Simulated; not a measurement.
# Pr2Ge3Zn6, PBE: a self-consistent calculation at fixed positions

Program: an electronic-structure code (development build), plane waves with its own PAW datasets. The cell is disordered. It was generated, and needn't be a real material.

## Input

Lengths are in Å, energies in eV and positions fractional. Keys for the starting density, mixing and convergence are left out.

```yaml
crystal:
  lattice:
    - [6.678258, -0.208329, -0.866684]
    - [2.081442, 5.247972, -0.219643]
    - [1.54227, 0.121468, 6.192831]
  atoms:
    - { symbol: Pr, position: [0.929441, 0.912307, 0.448342] }
    - { symbol: Pr, position: [0.59878, 0.529864, 0.578199] }
    - { symbol: Ge, position: [0.841337, 0.696606, 0.062571] }
    - { symbol: Ge, position: [0.519698, 0.565204, 0.069402] }
    - { symbol: Ge, position: [0.286162, 0.058305, 0.587504] }
    - { symbol: Zn, position: [0.02641, 0.452495, 0.740785] }
    - { symbol: Zn, position: [0.537017, 0.021848, 0.863502] }
    - { symbol: Zn, position: [0.0732, 0.363898, 0.32019] }
    - { symbol: Zn, position: [0.193242, 0.74936, 0.871461] }
    - { symbol: Zn, position: [0.507076, 0.111723, 0.252567] }
    - { symbol: Zn, position: [0.917748, 0.159022, 0.009456] }
kpoints:
  mp_grid: { grid: [3, 4, 3], shift: [0.5, 0.0, 0.0] }
magnetization:
  spin_polarized: false
scf:
  occupations: { method: fermi_dirac }
  lower_state_search: "off"
hamiltonian:
  pseudopotentials: { kind: paw }
  xc: pbe
basis:
  ecutwfc: 420
```

## Result

- Free energy: -46667.3918 eV per cell, -4242.4902 eV per atom (its zero depends on the PAW datasets)
- Energy extrapolated to zero smearing: -46666.9008 eV per cell
- Valence electrons: 140
- k-points at the start of the run: 19
- Spin: not polarised

Electrons near each atom are the smooth valence density's integral over a sphere (radii in Å: Pr 1.40, Ge 1.40, Zn 1.40). The spheres may overlap, only waves up to 11 Å⁻¹ are summed, and the values aren't ionic charges.

| Atom | Electrons |
|---|---|
| Pr 1 | 10.49 |
| Pr 2 | 10.42 |
| Ge 3 | 13.04 |
| Ge 4 | 12.87 |
| Ge 5 | 13.10 |
| Zn 6 | 11.47 |
| Zn 7 | 11.22 |
| Zn 8 | 11.29 |
| Zn 9 | 11.39 |
| Zn 10 | 11.24 |
| Zn 11 | 11.21 |

Long-wave Fourier components of the smooth valence density, as the integral over the cell of the density times exp(-iG·r), in electrons:

| h k l | d, Å | Re | Im |
|---|---|---|---|
| 0 0 1 | 6.338 | 13.4 | 3.60 |
| 1 0 0 | 6.303 | 4.72 | 1.87 |
| 0 1 0 | 5.308 | 2.08 | 1.18 |
| 1 1 0 | 4.966 | -14.9 | -7.90 |
| 1 0 1 | 4.702 | 9.46 | 15.7 |
| 1 0 -1 | 4.268 | -15.4 | 12.1 |
| 0 1 1 | 4.135 | -14.5 | 14.4 |
| 1 1 1 | 4.128 | 16.1 | 8.57 |
| 0 1 -1 | 4.006 | 1.38 | 11.6 |
| 1 1 -1 | 3.722 | 1.93 | 2.94 |
| 1 -1 0 | 3.518 | -3.93 | -5.13 |
| 2 1 0 | 3.228 | -11.9 | 2.12 |
| 0 0 2 | 3.169 | 10.1 | -2.72 |
| 2 0 0 | 3.151 | 30.0 | -2.50 |

This state isn't known to be the ground state. Spin polarisation was switched off, and a magnetic state may lie much lower.
